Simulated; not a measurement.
# HfNi2Sn, revPBE: a self-consistent calculation at fixed positions

Program: an electronic-structure code (development build), plane waves with its own PAW datasets. The cell is strained, with displaced atoms. It was generated, and needn't be a real material.

## Input

Lengths are in Å, energies in eV and positions fractional. Keys for the starting density, mixing and convergence are left out.

```yaml
crystal:
  lattice:
    - [0.004722, 3.032609, 2.923182]
    - [3.150859, -0.09033, 3.018235]
    - [3.089692, 3.066495, -0.029163]
  atoms:
    - { symbol: Hf, position: [0.497195, 0.54091, 0.474747] }
    - { symbol: Ni, position: [0.205509, 0.271429, 0.294708] }
    - { symbol: Ni, position: [0.732479, 0.782107, 0.742455] }
    - { symbol: Sn, position: [0.988448, 0.95721, 0.999478] }
kpoints:
  mp_grid: { grid: [5, 5, 5], shift: [0.0, 0.0, 0.0] }
magnetization:
  spin_polarized: false
scf:
  occupations: { method: cold, width: 0.197 }
  lower_state_search: "off"
hamiltonian:
  pseudopotentials: { kind: paw }
  xc: revpbe
basis:
  ecutwfc: 420
```

## Result

- Free energy: -33447.8856 eV per cell, -8361.9714 eV per atom (its zero depends on the PAW datasets)
- Energy extrapolated to zero smearing: -33447.8901 eV per cell
- Valence electrons: 76
- k-points at the start of the run: 63
- Spin: not polarised

Electrons near each atom are the smooth valence density's integral over a sphere (radii in Å: Hf 1.40, Ni 1.38, Sn 1.40). The spheres may overlap, only waves up to 11 Å⁻¹ are summed, and the values aren't ionic charges.

| Atom | Electrons |
|---|---|
| Hf 1 | 24.31 |
| Ni 2 | 18.05 |
| Ni 3 | 18.07 |
| Sn 4 | 12.73 |

Long-wave Fourier components of the smooth valence density, as the integral over the cell of the density times exp(-iG·r), in electrons:

| h k l | d, Å | Re | Im |
|---|---|---|---|
| 0 1 0 | 3.634 | -8.72 | 7.32 |
| 0 0 1 | 3.540 | -14.4 | -2.46 |
| 1 1 1 | 3.493 | -9.00 | 4.54 |
| 1 0 0 | 3.484 | -7.43 | 0.83 |
| 0 1 1 | 3.117 | -0.58 | 8.32 |
| 1 0 1 | 3.092 | -1.73 | 1.61 |
| 1 1 0 | 2.983 | -2.60 | -2.14 |
| 1 -1 0 | 2.215 | 40.0 | 10.6 |
| 0 1 -1 | 2.192 | 40.0 | -5.00 |
| 1 2 1 | 2.178 | 38.9 | -6.81 |
| 1 1 2 | 2.176 | 40.2 | -1.51 |
| 1 0 -1 | 2.133 | 38.8 | 5.15 |
| 2 1 1 | 2.105 | 39.5 | 3.73 |
| 0 2 1 | 1.898 | -4.75 | 5.59 |

This state isn't known to be the ground state. Spin polarisation was switched off, and a magnetic state may lie much lower.
